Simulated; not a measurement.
# Gd3Al7Ag2, PBE: a self-consistent calculation at fixed positions

Program: an electronic-structure code (development build), plane waves with its own PAW datasets. The cell is strained, with displaced atoms. It was generated, and needn't be a real material.

## Input

Lengths are in Å, energies in eV and positions fractional. Keys for the starting density, mixing and convergence are left out.

```yaml
crystal:
  lattice:
    - [2.760318, 4.780613, -0.022624]
    - [-2.762476, 4.781859, 0.003566]
    - [-0.040653, -3.20487, 8.992761]
  atoms:
    - { symbol: Gd, position: [0.011019, 0.000454, 0.999848] }
    - { symbol: Gd, position: [0.123448, 0.154772, 0.421378] }
    - { symbol: Gd, position: [0.856933, 0.858273, 0.578678] }
    - { symbol: Al, position: [0.591458, 0.089595, 0.254024] }
    - { symbol: Al, position: [0.575946, 0.590891, 0.251904] }
    - { symbol: Al, position: [0.086468, 0.599363, 0.248303] }
    - { symbol: Al, position: [0.426933, 0.905238, 0.747875] }
    - { symbol: Al, position: [0.914468, 0.406725, 0.738091] }
    - { symbol: Al, position: [0.41113, 0.418858, 0.745105] }
    - { symbol: Al, position: [0.490844, 0.5003, 0.495707] }
    - { symbol: Ag, position: [0.342776, 0.329736, 0.999715] }
    - { symbol: Ag, position: [0.679278, 0.650918, 0.995385] }
kpoints:
  mp_grid: { grid: [4, 4, 2], shift: [0.0, 0.0, 0.5] }
magnetization:
  spin_polarized: false
scf:
  occupations: { method: fermi_dirac }
  lower_state_search: "off"
hamiltonian:
  pseudopotentials: { kind: paw }
  xc: pbe
basis:
  ecutwfc: 420
```

## Result

- Free energy: -46924.4622 eV per cell, -3910.3718 eV per atom (its zero depends on the PAW datasets)
- Energy extrapolated to zero smearing: -46923.2060 eV per cell
- Valence electrons: 113
- k-points at the start of the run: 16
- Spin: not polarised

Electrons near each atom are the smooth valence density's integral over a sphere (radii in Å: Gd 1.40, Al 1.40, Ag 1.40). The spheres may overlap, only waves up to 11 Å⁻¹ are summed, and the values aren't ionic charges.

| Atom | Electrons |
|---|---|
| Gd 1 | 15.79 |
| Gd 2 | 15.93 |
| Gd 3 | 15.93 |
| Al 4 | 2.16 |
| Al 5 | 2.17 |
| Al 6 | 2.18 |
| Al 7 | 2.16 |
| Al 8 | 2.17 |
| Al 9 | 2.17 |
| Al 10 | 2.21 |
| Ag 11 | 18.19 |
| Ag 12 | 18.19 |

Long-wave Fourier components of the smooth valence density, as its integral over the cell times exp(-iG·r), in electrons:

| h k l | d, Å | Re | Im |
|---|---|---|---|
| 0 0 1 | 8.986 | 20.4 | 0.50 |
| 0 1 0 | 4.715 | 9.57 | -1.58 |
| 1 1 -1 | 4.711 | 11.9 | -0.02 |
| 1 0 0 | 4.700 | 12.8 | 1.23 |
| 1 0 -1 | 4.521 | -7.68 | -0.10 |
| 1 1 0 | 4.501 | -6.21 | -0.79 |
| 0 1 -1 | 4.499 | -6.55 | -0.47 |
| 0 0 2 | 4.493 | 52.6 | 0.78 |
| 0 1 1 | 3.912 | -23.9 | -0.27 |
| 1 1 -2 | 3.907 | -23.5 | -1.02 |
| 1 0 1 | 3.881 | -23.7 | -1.52 |
| 1 0 -2 | 3.595 | -6.49 | 0.20 |
| 1 1 1 | 3.570 | -7.33 | -1.28 |
| 0 1 -2 | 3.567 | -9.92 | -0.42 |

This state isn't known to be the ground state.
